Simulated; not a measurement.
# Cu2O4Ag2, r2SCAN +U: a self-consistent calculation at fixed positions

Program: an electronic-structure code (development build), plane waves with its own PAW datasets. The cell matches entry 3000419 of the Crystallography Open Database, at 0.979 times its volume per atom.

## Input

Lengths are in Å, energies in eV and positions fractional. Keys for the starting density, mixing and convergence are left out.

```yaml
crystal:
  lattice:
    - [3.01749139, 0.0, 0.0]
    - [-1.5087457, 2.61322301, 0.0]
    - [0.0, 0.0, 12.30727404]
  atoms:
    - { symbol: Cu, position: [0.0, 0.0, 0.0], spin: 1.0 }
    - { symbol: Cu, position: [0.0, 0.0, 0.5], spin: -1.0 }
    - { symbol: O, position: [0.33333, 0.66667, 0.08333], spin: 0.0 }
    - { symbol: O, position: [0.66667, 0.33333, 0.58333], spin: 0.0 }
    - { symbol: O, position: [0.33333, 0.66667, 0.41667], spin: 0.0 }
    - { symbol: O, position: [0.66667, 0.33333, 0.91667], spin: 0.0 }
    - { symbol: Ag, position: [0.33333, 0.66667, 0.25], spin: 0.0 }
    - { symbol: Ag, position: [0.66667, 0.33333, 0.75], spin: 0.0 }
kpoints:
  mp_grid: { grid: [7, 7, 2], shift: [0.0, 0.0, 0.5] }
magnetization:
  spin_polarized: true
scf:
  occupations: { method: fermi_dirac }
hamiltonian:
  pseudopotentials: { kind: paw }
  xc: r2scan
  hubbard: { projectors: atomic, sites: [{ species: Cu, l: d, u_eff: 1.97 }] }
basis:
  ecutwfc: 500
```

## Result

- Free energy: -30737.3166 eV per cell, -3842.1646 eV per atom (its zero depends on the PAW datasets)
- Energy extrapolated to zero smearing: -30737.2996 eV per cell
- Valence electrons: 100
- k-points at the start of the run: 12
- Spin: collinear
- Total spin moment of the cell: about 0.0 μB

Electrons near each atom are the smooth valence density's integral over a sphere (radii in Å: Cu 1.40, O 0.95, Ag 1.40). The spheres may overlap, only waves up to 11 Å⁻¹ are summed, and the values aren't ionic charges. The spin moments are the program's own, from other spheres that don't overlap.

| Atom | Electrons | Spin moment, μB |
|---|---|---|
| Cu 1 | 18.97 | 0.92 |
| Cu 2 | 18.97 | -0.92 |
| O 3 | 5.64 | 0.45 |
| O 4 | 5.64 | -0.45 |
| O 5 | 5.64 | -0.45 |
| O 6 | 5.64 | 0.45 |
| Ag 7 | 18.14 | 0.00 |
| Ag 8 | 18.14 | 0.00 |

Long-wave Fourier components of the smooth valence density, as the integral over the cell of the density times exp(-iG·r), in electrons:

| h k l | d, Å | Re | Im |
|---|---|---|---|
| 0 0 2 | 6.154 | 12.3 | 0.00 |
| 0 0 4 | 3.077 | 45.7 | 0.00 |
| 0 1 0 | 2.613 | 7.62 | 0.00 |
| 1 0 0 | 2.613 | 7.62 | 0.00 |
| 1 -1 0 | 2.613 | 7.62 | 0.00 |
| 0 1 1 | 2.556 | 25.9 | 0.00 |
| 0 1 -1 | 2.556 | -25.9 | 0.00 |
| 1 0 1 | 2.556 | -25.9 | 0.00 |
| 1 0 -1 | 2.556 | 25.9 | 0.00 |
| 1 -1 1 | 2.556 | 25.9 | 0.00 |
| 1 -1 -1 | 2.556 | -25.9 | 0.00 |
| 0 1 2 | 2.405 | 32.4 | 0.00 |
| 0 1 -2 | 2.405 | 32.4 | 0.00 |
| 1 0 2 | 2.405 | 32.4 | 0.00 |

This state isn't known to be the ground state.
